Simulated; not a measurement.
# CsEuCl3, LDA with spin-orbit coupling: a self-consistent calculation at fixed positions

Program: an electronic-structure code (development build), plane waves with its own PAW datasets. The cell matches entry 2101581 of the Crystallography Open Database, at 1.031 times its volume per atom.

## Input

Lengths are in Å, energies in eV and positions fractional. Keys for the starting density, mixing and convergence are left out.

```yaml
crystal:
  lattice:
    - [5.645503, 0.0, 0.0]
    - [0.0, 5.645503, 0.0]
    - [0.0, 0.0, 5.676822]
  atoms:
    - { symbol: Cs, position: [0.0, 0.0, 0.0] }
    - { symbol: Eu, position: [0.5, 0.5, 0.512], spin: 7, spin_axis: [1.0, 0.0, 0.0] }
    - { symbol: Cl, position: [0.5, 0.5, 0.974] }
    - { symbol: Cl, position: [0.0, 0.5, 0.5] }
    - { symbol: Cl, position: [0.5, 0.0, 0.5] }
kpoints:
  mp_grid: { grid: [3, 3, 3], shift: [0.5, 0.5, 0.5] }
magnetization:
  noncollinear: true
  spin_orbit: true
scf:
  occupations: { method: fermi_dirac }
hamiltonian:
  pseudopotentials: { kind: paw_fr }
  xc: lda
basis:
  ecutwfc: 420
```

## Result

- Free energy: -17226.6398 eV per cell, -3445.3280 eV per atom (its zero depends on the PAW datasets)
- Energy extrapolated to zero smearing: -17226.6347 eV per cell
- Valence electrons: 47
- k-points at the start of the run: 12
- Spin: spinor wavefunctions
- Total spin moment of the cell: about (7.0, 0.0, 0.0) μB

Electrons near each atom are the smooth valence density's integral over a sphere (radii in Å: Cs 1.40, Eu 1.40, Cl 1.28). The spheres may overlap, only waves up to 11 Å⁻¹ are summed, and the values aren't ionic charges. The spin moments are the program's own, under a smooth weight round each atom that overlaps its neighbours', so an atom can show some of a neighbour's spin and they needn't add up to the total.

| Atom | Electrons | Spin moment (x, y, z), μB |
|---|---|---|
| Cs 1 | 6.65 | 0.00, 0.00, 0.00 |
| Eu 2 | 14.86 | 6.44, 0.00, 0.00 |
| Cl 3 | 6.21 | 0.01, 0.00, 0.00 |
| Cl 4 | 6.19 | 0.00, 0.00, 0.00 |
| Cl 5 | 6.19 | 0.00, 0.00, 0.00 |

Long-wave Fourier components of the smooth valence density, as its integral over the cell times exp(-iG·r), in electrons:

| h k l | d, Å | Re | Im |
|---|---|---|---|
| 0 0 1 | 5.677 | -13.6 | 2.03 |
| 0 1 0 | 5.646 | -13.6 | 0.00 |
| 1 0 0 | 5.646 | -13.6 | 0.00 |
| 0 1 1 | 4.003 | 11.8 | -1.71 |
| 0 1 -1 | 4.003 | 11.8 | 1.71 |
| 1 0 1 | 4.003 | 11.8 | -1.71 |
| 1 0 -1 | 4.003 | 11.8 | 1.71 |
| 1 1 0 | 3.992 | 11.7 | 0.00 |
| 1 -1 0 | 3.992 | 11.7 | 0.00 |
| 1 1 1 | 3.265 | 4.81 | 1.45 |
| 1 1 -1 | 3.265 | 4.81 | -1.45 |
| 1 -1 1 | 3.265 | 4.81 | 1.45 |
| 1 -1 -1 | 3.265 | 4.81 | -1.45 |
| 0 0 2 | 2.838 | 21.4 | -0.33 |

This state isn't known to be the ground state.
